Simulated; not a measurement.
# O8Cu2Cl4, PBE: a self-consistent calculation at fixed positions

Program: an electronic-structure code (development build), plane waves with its own PAW datasets. The cell is a known structure type with other elements put in, at an estimated volume. It was generated, and needn't be a real material.

## Input

Lengths are in Å, energies in eV and positions fractional. Keys for the starting density, mixing and convergence are left out.

```yaml
crystal:
  lattice:
    - [0.0, 4.51809598, 4.51809598]
    - [4.51809598, 0.0, 4.51809598]
    - [4.51809598, 4.51809598, 0.0]
  atoms:
    - { symbol: O, position: [0.375, 0.375, 0.375], spin: 0.0 }
    - { symbol: O, position: [0.375, 0.875, 0.875], spin: 0.0 }
    - { symbol: O, position: [0.375, 0.375, 0.875], spin: 0.0 }
    - { symbol: O, position: [0.875, 0.375, 0.875], spin: 0.0 }
    - { symbol: O, position: [0.875, 0.375, 0.375], spin: 0.0 }
    - { symbol: O, position: [0.875, 0.875, 0.875], spin: 0.0 }
    - { symbol: O, position: [0.375, 0.875, 0.375], spin: 0.0 }
    - { symbol: O, position: [0.875, 0.875, 0.375], spin: 0.0 }
    - { symbol: Cu, position: [0.0, 0.0, 0.0], spin: 1.0 }
    - { symbol: Cu, position: [0.25, 0.25, 0.25], spin: 1.0 }
    - { symbol: Cl, position: [0.625, 0.625, 0.625], spin: 0.0 }
    - { symbol: Cl, position: [0.125, 0.625, 0.625], spin: 0.0 }
    - { symbol: Cl, position: [0.625, 0.625, 0.125], spin: 0.0 }
    - { symbol: Cl, position: [0.625, 0.125, 0.625], spin: 0.0 }
kpoints:
  mp_grid: { grid: [4, 4, 4], shift: [0.0, 0.0, 0.0] }
magnetization:
  spin_polarized: true
scf:
  occupations: { method: fermi_dirac }
hamiltonian:
  pseudopotentials: { kind: paw }
  xc: pbe
total_charge: 2
basis:
  ecutwfc: 420
```

## Result

- Free energy: -22087.0552 eV per cell, -1577.6468 eV per atom (its zero depends on the PAW datasets)
- Energy extrapolated to zero smearing: -22086.8438 eV per cell
- Valence electrons: 112
- k-points at the start of the run: 8
- Spin: collinear, with every site's spin moment under 0.01 μB

Electrons near each atom are the smooth valence density's integral over a sphere (radii in Å: O 0.95, Cu 1.40, Cl 1.28). The spheres may overlap, only waves up to 11 Å⁻¹ are summed, and the values aren't ionic charges.

| Atom | Electrons |
|---|---|
| O 1 | 5.30 |
| O 2 | 5.30 |
| O 3 | 5.30 |
| O 4 | 5.30 |
| O 5 | 5.30 |
| O 6 | 5.30 |
| O 7 | 5.30 |
| O 8 | 5.30 |
| Cu 9 | 18.68 |
| Cu 10 | 18.68 |
| Cl 11 | 5.74 |
| Cl 12 | 5.74 |
| Cl 13 | 5.74 |
| Cl 14 | 5.74 |

Long-wave Fourier components of the smooth valence density, as its integral over the cell times exp(-iG·r), in electrons:

| h k l | d, Å | Re | Im |
|---|---|---|---|
| 0 0 1 | 5.217 | 9.48 | -9.48 |
| 0 1 0 | 5.217 | 9.48 | -9.48 |
| 1 0 0 | 5.217 | 9.48 | -9.48 |
| 1 1 1 | 5.217 | 9.48 | 9.48 |
| 1 2 1 | 3.195 | 29.5 | 0.00 |
| 2 1 1 | 3.195 | 29.5 | 0.00 |
| 0 1 -1 | 3.195 | 29.5 | 0.00 |
| 1 0 -1 | 3.195 | 29.5 | 0.00 |
| 1 1 2 | 3.195 | 29.5 | 0.00 |
| 1 -1 0 | 3.195 | 29.5 | 0.00 |
| 0 1 2 | 2.724 | 17.7 | 17.7 |
| 0 2 1 | 2.724 | 17.7 | 17.7 |
| 1 0 2 | 2.724 | 17.7 | 17.7 |
| 1 1 -1 | 2.724 | 17.7 | -17.7 |

This state isn't known to be the ground state.
